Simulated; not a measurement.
# Mg2S2O8C, r2SCAN: a self-consistent calculation at fixed positions

Program: an electronic-structure code (development build), plane waves with its own PAW datasets. The cell is a crystal's, with a point defect. It was generated, and needn't be a real material.

## Input

Lengths are in Å, energies in eV and positions fractional. Keys for the starting density, mixing and convergence are left out.

```yaml
crystal:
  lattice:
    - [2.722142, 3.950492, 0.049561]
    - [2.702274, -3.937437, 0.058303]
    - [-0.135389, 0.007209, -6.912083]
  atoms:
    - { symbol: Mg, position: [0.011354, 0.007123, 0.00052] }
    - { symbol: Mg, position: [0.997603, 0.994301, 0.504455] }
    - { symbol: S, position: [0.357762, 0.647398, 0.748171] }
    - { symbol: S, position: [0.651642, 0.349785, 0.242202] }
    - { symbol: O, position: [0.260442, 0.760603, 0.931435] }
    - { symbol: O, position: [0.751802, 0.239916, 0.440125] }
    - { symbol: O, position: [0.740778, 0.244377, 0.067095] }
    - { symbol: O, position: [0.245675, 0.752957, 0.560786] }
    - { symbol: O, position: [0.688152, 0.775631, 0.751751] }
    - { symbol: O, position: [0.310289, 0.239437, 0.258421] }
    - { symbol: O, position: [0.770942, 0.700743, 0.244181] }
    - { symbol: O, position: [0.224944, 0.298652, 0.75169] }
    - { symbol: C, position: [0.631387, 0.299496, 0.756056] }
kpoints:
  mp_grid: { grid: [4, 4, 3], shift: [0.5, 0.0, 0.0] }
magnetization:
  spin_polarized: false
scf:
  occupations: { method: fermi_dirac }
  lower_state_search: "off"
hamiltonian:
  pseudopotentials: { kind: paw }
  xc: r2scan
total_charge: 2
basis:
  ecutwfc: 500
```

## Result

- Free energy: -10470.7490 eV per cell, -805.4422 eV per atom (its zero depends on the PAW datasets)
- Energy extrapolated to zero smearing: -10470.7135 eV per cell
- Valence electrons: 82
- k-points at the start of the run: 24
- Spin: not polarised

Electrons near each atom are the smooth valence density's integral over a sphere (radii in Å: Mg 1.40, S 1.32, O 0.95, C 1.06). The spheres may overlap, only waves up to 11 Å⁻¹ are summed, and the values aren't ionic charges.

| Atom | Electrons |
|---|---|
| Mg 1 | 9.02 |
| Mg 2 | 9.16 |
| S 3 | 9.15 |
| S 4 | 9.00 |
| O 5 | 5.87 |
| O 6 | 5.73 |
| O 7 | 5.97 |
| O 8 | 5.80 |
| O 9 | 5.89 |
| O 10 | 5.83 |
| O 11 | 5.79 |
| O 12 | 5.80 |
| C 13 | 2.72 |

Long-wave Fourier components of the smooth valence density, as its integral over the cell times exp(-iG·r), in electrons:

| h k l | d, Å | Re | Im |
|---|---|---|---|
| 0 0 1 | 6.908 | 0.08 | 3.35 |
| 1 0 0 | 4.478 | 7.03 | 1.56 |
| 0 1 0 | 4.457 | 9.99 | -2.51 |
| 1 -1 0 | 3.944 | 9.95 | -1.90 |
| 1 0 -1 | 3.813 | -12.3 | 1.43 |
| 0 1 -1 | 3.804 | 10.8 | -0.37 |
| 1 0 1 | 3.705 | 10.5 | -1.42 |
| 0 1 1 | 3.689 | -10.8 | -0.44 |
| 0 0 2 | 3.454 | 1.50 | -0.24 |
| 1 -1 1 | 3.428 | -11.5 | -1.73 |
| 1 -1 -1 | 3.422 | 11.7 | 0.87 |
| 1 0 -2 | 2.777 | 17.5 | -0.87 |
| 0 1 -2 | 2.776 | 18.4 | 1.40 |
| 1 1 0 | 2.711 | 18.8 | 0.45 |

This state isn't known to be the ground state.
